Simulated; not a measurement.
# H16Ga4Na4, r2SCAN: a self-consistent calculation at fixed positions

Program: an electronic-structure code (development build), plane waves with its own PAW datasets. The cell is a crystal's, with a point defect. It was generated, and needn't be a real material.

## Input

Lengths are in Å, energies in eV and positions fractional. Keys for the starting density, mixing and convergence are left out.

```yaml
crystal:
  lattice:
    - [3.491013, 3.32315, 7.179469]
    - [3.534703, -3.208656, -0.074245]
    - [3.606138, 3.124343, -7.145749]
  atoms:
    - { symbol: H, position: [0.213948, 0.214001, 0.967584] }
    - { symbol: H, position: [0.709777, 0.204949, 0.444145] }
    - { symbol: Ga, position: [0.27616, 0.804546, 0.53595] }
    - { symbol: H, position: [0.787916, 0.816154, 0.036512] }
    - { symbol: H, position: [0.476346, 0.187816, 0.726374] }
    - { symbol: H, position: [0.974788, 0.143671, 0.232208] }
    - { symbol: H, position: [0.019031, 0.815478, 0.771719] }
    - { symbol: H, position: [0.525439, 0.843832, 0.267142] }
    - { symbol: H, position: [0.062963, 0.304722, 0.634137] }
    - { symbol: H, position: [0.551189, 0.299807, 0.12181] }
    - { symbol: H, position: [0.118136, 0.705439, 0.195319] }
    - { symbol: H, position: [0.634376, 0.659919, 0.699069] }
    - { symbol: H, position: [0.446093, 0.700244, 0.871785] }
    - { symbol: H, position: [0.935938, 0.695063, 0.36311] }
    - { symbol: H, position: [0.38183, 0.299543, 0.307848] }
    - { symbol: H, position: [0.872672, 0.326914, 0.796533] }
    - { symbol: Na, position: [0.294035, 0.651408, 0.038776] }
    - { symbol: Na, position: [0.786595, 0.626518, 0.541634] }
    - { symbol: Na, position: [0.203122, 0.363949, 0.465928] }
    - { symbol: Na, position: [0.697753, 0.367041, 0.948002] }
    - { symbol: Ga, position: [0.040285, 0.178747, 0.802369] }
    - { symbol: Ga, position: [0.551042, 0.187899, 0.288627] }
    - { symbol: H, position: [0.469748, 0.837204, 0.711724] }
    - { symbol: Ga, position: [0.93771, 0.850912, 0.193046] }
kpoints:
  mp_grid: { grid: [3, 4, 3], shift: [0.5, 0.0, 0.0] }
magnetization:
  spin_polarized: false
scf:
  occupations: { method: gaussian, width: 0.0337 }
  lower_state_search: "off"
hamiltonian:
  pseudopotentials: { kind: paw }
  xc: r2scan
basis:
  ecutwfc: 500
```

## Result

- Free energy: -21366.4014 eV per cell, -890.2667 eV per atom (its zero depends on the PAW datasets)
- Energy extrapolated to zero smearing: -21366.4014 eV per cell
- Valence electrons: 104
- k-points at the start of the run: 19
- Spin: not polarised

Electrons near each atom are the smooth valence density's integral over a sphere (radii in Å: H 0.66, Ga 1.40, Na 1.40). The spheres may overlap, only waves up to 11 Å⁻¹ are summed, and the values aren't ionic charges.

| Atom | Electrons |
|---|---|
| H 1 | 0.66 |
| H 2 | 0.72 |
| Ga 3 | 11.69 |
| H 4 | 0.72 |
| H 5 | 0.54 |
| H 6 | 0.73 |
| H 7 | 0.63 |
| H 8 | 0.66 |
| H 9 | 0.69 |
| H 10 | 0.73 |
| H 11 | 0.66 |
| H 12 | 0.56 |
| H 13 | 0.55 |
| H 14 | 0.69 |
| H 15 | 0.68 |
| H 16 | 0.69 |
| Na 17 | 8.20 |
| Na 18 | 8.21 |
| Na 19 | 8.42 |
| Na 20 | 8.19 |
| Ga 21 | 12.37 |
| Ga 22 | 12.64 |
| H 23 | 0.49 |
| Ga 24 | 12.69 |

Long-wave Fourier components of the smooth valence density, as the integral over the cell of the density times exp(-iG·r), in electrons:

| h k l | d, Å | Re | Im |
|---|---|---|---|
| 1 0 0 | 7.978 | 7.96 | -5.57 |
| 0 0 1 | 7.905 | -5.92 | -7.21 |
| 1 0 -1 | 7.160 | -1.94 | -0.14 |
| 1 0 1 | 4.772 | 7.33 | 18.1 |
| 0 1 0 | 4.750 | -0.53 | -0.86 |
| 2 0 -1 | 4.286 | 7.79 | 8.65 |
| 0 1 1 | 4.258 | 6.01 | -11.6 |
| 1 0 -2 | 4.252 | -5.03 | -9.22 |
| 1 1 0 | 4.199 | 12.6 | 4.17 |
| 1 -1 -1 | 4.017 | 17.4 | 1.44 |
| 2 0 0 | 3.989 | -5.26 | -2.12 |
| 1 -1 0 | 3.973 | -1.06 | -7.70 |
| 0 0 2 | 3.953 | 4.47 | 0.39 |
| 0 1 -1 | 3.907 | -4.99 | 0.45 |

This state isn't known to be the ground state.
